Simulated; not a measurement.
# Li2H8P2Ni2, PBE: a self-consistent calculation at fixed positions

Program: an electronic-structure code (development build), plane waves with its own PAW datasets. The cell is a known structure type with other elements put in, then strained and with its atoms displaced. It was generated, and needn't be a real material.

## Input

Lengths are in Å, energies in eV and positions fractional. Keys for the starting density, mixing and convergence are left out.

```yaml
crystal:
  lattice:
    - [2.606578, 4.09999, 0.000104]
    - [2.617903, -4.107456, 0.019344]
    - [-0.022229, 0.014498, -6.16694]
  atoms:
    - { symbol: Li, position: [0.674948, 0.323971, 0.751099] }
    - { symbol: Li, position: [0.327781, 0.674852, 0.25011] }
    - { symbol: H, position: [0.237722, 0.747535, 0.955029] }
    - { symbol: H, position: [0.750736, 0.242687, 0.452313] }
    - { symbol: H, position: [0.753273, 0.243995, 0.043002] }
    - { symbol: H, position: [0.242412, 0.750758, 0.539637] }
    - { symbol: P, position: [0.35174, 0.645857, 0.748911] }
    - { symbol: P, position: [0.648497, 0.351077, 0.248723] }
    - { symbol: H, position: [0.689236, 0.765957, 0.7549] }
    - { symbol: H, position: [0.308203, 0.239684, 0.251051] }
    - { symbol: H, position: [0.761969, 0.688771, 0.250175] }
    - { symbol: H, position: [0.237756, 0.311066, 0.748745] }
    - { symbol: Ni, position: [0.999392, 0.996452, 0.999482] }
    - { symbol: Ni, position: [0.992459, 0.002912, 0.500334] }
kpoints:
  mp_grid: { grid: [4, 4, 3], shift: [0.5, 0.0, 0.0] }
magnetization:
  spin_polarized: false
scf:
  occupations: { method: fermi_dirac }
  lower_state_search: "off"
hamiltonian:
  pseudopotentials: { kind: paw }
  xc: pbe
basis:
  ecutwfc: 420
```

## Result

- Free energy: -13720.2646 eV per cell, -980.0189 eV per atom (its zero depends on the PAW datasets)
- Energy extrapolated to zero smearing: -13720.2003 eV per cell
- Valence electrons: 60
- k-points at the start of the run: 24
- Spin: not polarised

Electrons near each atom are the smooth valence density's integral over a sphere (radii in Å: Li 1.40, H 0.66, P 1.39, Ni 1.38). The spheres may overlap, only waves up to 11 Å⁻¹ are summed, and the values aren't ionic charges.

| Atom | Electrons |
|---|---|
| Li 1 | 2.67 |
| Li 2 | 2.69 |
| H 3 | 0.68 |
| H 4 | 0.69 |
| H 5 | 0.68 |
| H 6 | 0.66 |
| P 7 | 5.06 |
| P 8 | 5.07 |
| H 9 | 0.68 |
| H 10 | 0.68 |
| H 11 | 0.68 |
| H 12 | 0.69 |
| Ni 13 | 17.27 |
| Ni 14 | 17.27 |

Long-wave Fourier components of the smooth valence density, as its integral over the cell times exp(-iG·r), in electrons:

| h k l | d, Å | Re | Im |
|---|---|---|---|
| 0 0 1 | 6.167 | 0.03 | 0.05 |
| 0 1 0 | 4.413 | 25.3 | 0.03 |
| 1 0 0 | 4.402 | 25.4 | 0.82 |
| 1 -1 0 | 4.104 | 26.3 | 0.81 |
| 0 1 -1 | 3.603 | 1.10 | 0.51 |
| 1 0 -1 | 3.589 | -1.11 | -0.67 |
| 1 0 1 | 3.576 | 1.17 | -0.43 |
| 0 1 1 | 3.574 | -1.12 | 0.64 |
| 1 -1 1 | 3.424 | -2.30 | -1.16 |
| 1 -1 -1 | 3.409 | 2.35 | -1.35 |
| 0 0 2 | 3.083 | 19.9 | 0.12 |
| 1 1 0 | 2.612 | 31.4 | 0.83 |
| 0 1 -2 | 2.538 | 28.2 | 0.05 |
| 1 0 -2 | 2.530 | 28.2 | 0.58 |

This state isn't known to be the ground state.
